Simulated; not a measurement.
# Sm2Bi2B, r2SCAN: a self-consistent calculation at fixed positions

Program: an electronic-structure code (development build), plane waves with its own PAW datasets. The cell is a crystal's, with a point defect. It was generated, and needn't be a real material.

## Input

Lengths are in Å, energies in eV and positions fractional. Keys for the starting density, mixing and convergence are left out.

```yaml
crystal:
  lattice:
    - [-3.234256, 0.000752, 3.228821]
    - [3.244226, -0.039289, 3.238791]
    - [-0.040041, 6.506947, -0.038537]
  atoms:
    - { symbol: Sm, position: [0.948557, 0.001418, 0.992574] }
    - { symbol: Sm, position: [0.512209, 0.485708, 0.460152] }
    - { symbol: Bi, position: [0.969559, 0.997883, 0.524833] }
    - { symbol: Bi, position: [0.521332, 0.520644, 0.998533] }
    - { symbol: B, position: [0.915158, 0.525753, 0.180194] }
kpoints:
  mp_grid: { grid: [4, 4, 3], shift: [0.0, 0.5, 0.5] }
magnetization:
  spin_polarized: false
scf:
  occupations: { method: gaussian, width: 0.1186 }
  lower_state_search: standard
hamiltonian:
  pseudopotentials: { kind: paw }
  xc: r2scan
basis:
  ecutwfc: 500
```

## Result

- Free energy: -41485.8894 eV per cell, -8297.1779 eV per atom (its zero depends on the PAW datasets)
- Energy extrapolated to zero smearing: -41485.8682 eV per cell
- Valence electrons: 65
- k-points at the start of the run: 24
- Spin: not polarised

Electrons near each atom are the smooth valence density's integral over a sphere (radii in Å: Sm 1.40, Bi 1.40, B 1.15). The spheres may overlap, only waves up to 11 Å⁻¹ are summed, and the values aren't ionic charges.

| Atom | Electrons |
|---|---|
| Sm 1 | 13.81 |
| Sm 2 | 13.73 |
| Bi 3 | 13.01 |
| Bi 4 | 13.18 |
| B 5 | 2.67 |

Long-wave Fourier components of the smooth valence density, as its integral over the cell times exp(-iG·r), in electrons:

| h k l | d, Å | Re | Im |
|---|---|---|---|
| 0 0 1 | 6.506 | 1.62 | -2.97 |
| 0 1 0 | 4.584 | -1.97 | 0.79 |
| 1 0 0 | 4.570 | 1.28 | 9.46 |
| 0 1 -1 | 3.778 | 0.33 | -4.11 |
| 1 0 1 | 3.740 | 2.12 | 5.37 |
| 1 0 -1 | 3.739 | 0.83 | -0.56 |
| 0 1 1 | 3.717 | 0.33 | 8.22 |
| 0 0 2 | 3.253 | 33.3 | 1.64 |
| 1 -1 0 | 3.239 | 33.7 | 1.97 |
| 1 1 0 | 3.234 | 33.2 | 1.95 |
| 1 -1 1 | 2.914 | -1.70 | 2.81 |
| 1 1 -1 | 2.909 | 0.07 | -1.73 |
| 1 -1 -1 | 2.885 | 1.15 | 1.96 |
| 1 1 1 | 2.882 | -1.43 | -0.59 |

This state isn't known to be the ground state.
